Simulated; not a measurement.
# PbCu2Se4Cd, PBE +U: a self-consistent calculation at fixed positions

Program: an electronic-structure code (development build), plane waves with its own PAW datasets. The cell is a known structure type with other elements put in, then strained and with its atoms displaced. It was generated, and needn't be a real material.

## Input

Lengths are in Å, energies in eV and positions fractional. Keys for the starting density, mixing and convergence are left out.

```yaml
crystal:
  lattice:
    - [0.054771, 5.842137, 0.119]
    - [5.799533, 0.054771, 0.010651]
    - [2.916912, 2.834041, -5.629742]
  atoms:
    - { symbol: Pb, position: [0.509579, 0.532524, 0.973661] }
    - { symbol: Cu, position: [0.230627, 0.745785, 0.507642], spin: 1, spin_axis: [-0.51425, 0.71525, -0.47325] }
    - { symbol: Cu, position: [0.772586, 0.259808, 0.479289], spin: 1, spin_axis: [0.6619, 0.74936, -0.01861] }
    - { symbol: Se, position: [0.378989, 0.386792, 0.738852] }
    - { symbol: Se, position: [0.601949, 0.115286, 0.273507] }
    - { symbol: Se, position: [0.819343, 0.855447, 0.754352] }
    - { symbol: Se, position: [0.113924, 0.596075, 0.249447] }
    - { symbol: Cd, position: [0.027706, 0.006471, 0.016046] }
kpoints:
  mp_grid: { grid: [4, 4, 3], shift: [0.5, 0.0, 0.0] }
magnetization:
  noncollinear: true
  spin_orbit: false
scf:
  occupations: { method: fermi_dirac }
hamiltonian:
  pseudopotentials: { kind: paw }
  xc: pbe
  hubbard:
    projectors: all-electron-ortho-atomic
    sites: [{ species: Cu, l: d, u_eff: 2.91 }]
basis:
  ecutwfc: 420
```

## Result

- Free energy: -55286.3870 eV per cell, -6910.7984 eV per atom (its zero depends on the PAW datasets)
- Energy extrapolated to zero smearing: -55286.3854 eV per cell
- Valence electrons: 136
- k-points at the start of the run: 48
- Spin: spinor wavefunctions, with every site's spin moment under 0.01 μB

Electrons near each atom are the smooth valence density's integral over a sphere (radii in Å: Pb 1.40, Cu 1.40, Se 1.40, Cd 1.40). The spheres may overlap, only waves up to 11 Å⁻¹ are summed, and the values aren't ionic charges.

| Atom | Electrons |
|---|---|
| Pb 1 | 12.51 |
| Cu 2 | 18.42 |
| Cu 3 | 18.62 |
| Se 4 | 15.20 |
| Se 5 | 15.08 |
| Se 6 | 15.46 |
| Se 7 | 15.26 |
| Cd 8 | 18.82 |

Eigenvalues of the Hubbard occupation matrices (spin and orbital together):

- Cu 2 3d: 0.98 0.98 0.99 0.99 0.99 0.99 0.99 0.99 0.99 0.99
- Cu 3 3d: 0.98 0.98 0.98 0.98 0.99 0.99 0.99 0.99 0.99 0.99

Long-wave Fourier components of the smooth valence density, as its integral over the cell times exp(-iG·r), in electrons:

| h k l | d, Å | Re | Im |
|---|---|---|---|
| 0 0 1 | 5.691 | -8.78 | -1.25 |
| 1 0 0 | 5.282 | 5.65 | -0.13 |
| 0 1 0 | 5.173 | 1.95 | 2.09 |
| 0 1 1 | 5.160 | 0.82 | -0.56 |
| 1 0 1 | 5.111 | 2.83 | -9.65 |
| 1 1 1 | 4.153 | -7.15 | -7.53 |
| 1 -1 0 | 4.076 | -7.64 | 2.89 |
| 1 1 0 | 3.405 | 42.9 | 39.0 |
| 1 -1 -1 | 3.356 | 56.7 | -47.5 |
| 1 1 2 | 3.306 | 58.6 | -48.4 |
| 1 -1 1 | 3.274 | 50.1 | 46.2 |
| 1 0 -1 | 3.242 | 5.06 | 3.92 |
| 0 1 -1 | 3.179 | 12.7 | 6.00 |
| 0 1 2 | 3.170 | 13.2 | -0.84 |

This state isn't known to be the ground state.
